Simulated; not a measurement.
# CoO3Ca2, PBE +U: a self-consistent calculation at fixed positions

Program: an electronic-structure code (development build), plane waves with its own PAW datasets. The cell is strained, with displaced atoms. It was generated, and needn't be a real material.

## Input

Lengths are in Å, energies in eV and positions fractional. Keys for the starting density, mixing and convergence are left out.

```yaml
crystal:
  lattice:
    - [2.485735, 2.296832, -0.028182]
    - [2.447873, -2.25668, -0.030265]
    - [1.69683, 0.00785, -11.427951]
  atoms:
    - { symbol: Co, position: [0.716169, 0.690322, 0.49233] }
    - { symbol: O, position: [0.16515, 0.176852, 0.507269] }
    - { symbol: O, position: [0.862205, 0.853729, 0.320868] }
    - { symbol: Ca, position: [0.297171, 0.316988, 0.273039] }
    - { symbol: Ca, position: [0.173268, 0.173871, 0.723108] }
    - { symbol: O, position: [0.719773, 0.687014, 0.666163] }
kpoints:
  mp_grid: { grid: [5, 6, 2], shift: [0.0, 0.5, 0.5] }
magnetization:
  spin_polarized: true
scf:
  occupations: { method: fermi_dirac, width: 0.0426 }
hamiltonian:
  pseudopotentials: { kind: paw }
  xc: pbe
  hubbard:
    projectors: all-electron-ortho-atomic
    sites: [{ species: Co, l: d, u_eff: 1.85 }]
    double_counting: amf
basis:
  ecutwfc: 420
```

## Result

- Free energy: -10465.1983 eV per cell, -1744.1997 eV per atom (its zero depends on the PAW datasets)
- Energy extrapolated to zero smearing: -10465.1941 eV per cell
- Valence electrons: 55
- k-points at the start of the run: 30
- Spin: collinear
- Total spin moment of the cell: about 2.5 μB

Electrons near each atom are the smooth valence density's integral over a sphere (radii in Å: Co 1.39, O 0.95, Ca 1.40). The spheres may overlap, only waves up to 11 Å⁻¹ are summed, and the values aren't ionic charges. The spin moments are the program's own, from other spheres that don't overlap.

| Atom | Electrons | Spin moment, μB |
|---|---|---|
| Co 1 | 16.17 | 2.22 |
| O 2 | 5.50 | 0.08 |
| O 3 | 5.65 | 0.01 |
| Ca 4 | 8.58 | 0.00 |
| Ca 5 | 8.50 | 0.00 |
| O 6 | 5.62 | 0.00 |

Eigenvalues of the Hubbard occupation matrices (spin up; spin down):

- Co 1 3d: 0.84 0.99 0.99 1.00 1.00; 0.09 0.14 0.23 0.99 0.99

Long-wave Fourier components of the smooth valence density, as its integral over the cell times exp(-iG·r), in electrons:

| h k l | d, Å | Re | Im |
|---|---|---|---|
| 0 0 1 | 11.407 | -31.0 | -0.78 |
| 0 0 2 | 5.704 | -0.93 | 0.03 |
| 0 0 3 | 3.802 | -2.06 | 0.20 |
| 1 0 0 | 3.354 | 3.01 | 5.80 |
| 1 0 1 | 3.316 | -1.25 | -9.59 |
| 0 1 0 | 3.299 | -1.23 | 5.19 |
| 0 1 1 | 3.265 | 2.40 | -8.66 |
| 1 0 -1 | 3.127 | -0.36 | -11.4 |
| 0 1 -1 | 3.082 | 1.92 | -10.7 |
| 1 0 2 | 3.038 | -3.10 | 14.9 |
| 0 1 2 | 3.000 | -4.47 | 14.2 |
| 0 0 4 | 2.852 | 22.0 | 1.49 |
| 1 0 -2 | 2.763 | -2.10 | 11.8 |
| 0 1 -2 | 2.731 | -2.71 | 10.6 |

This state isn't known to be the ground state.
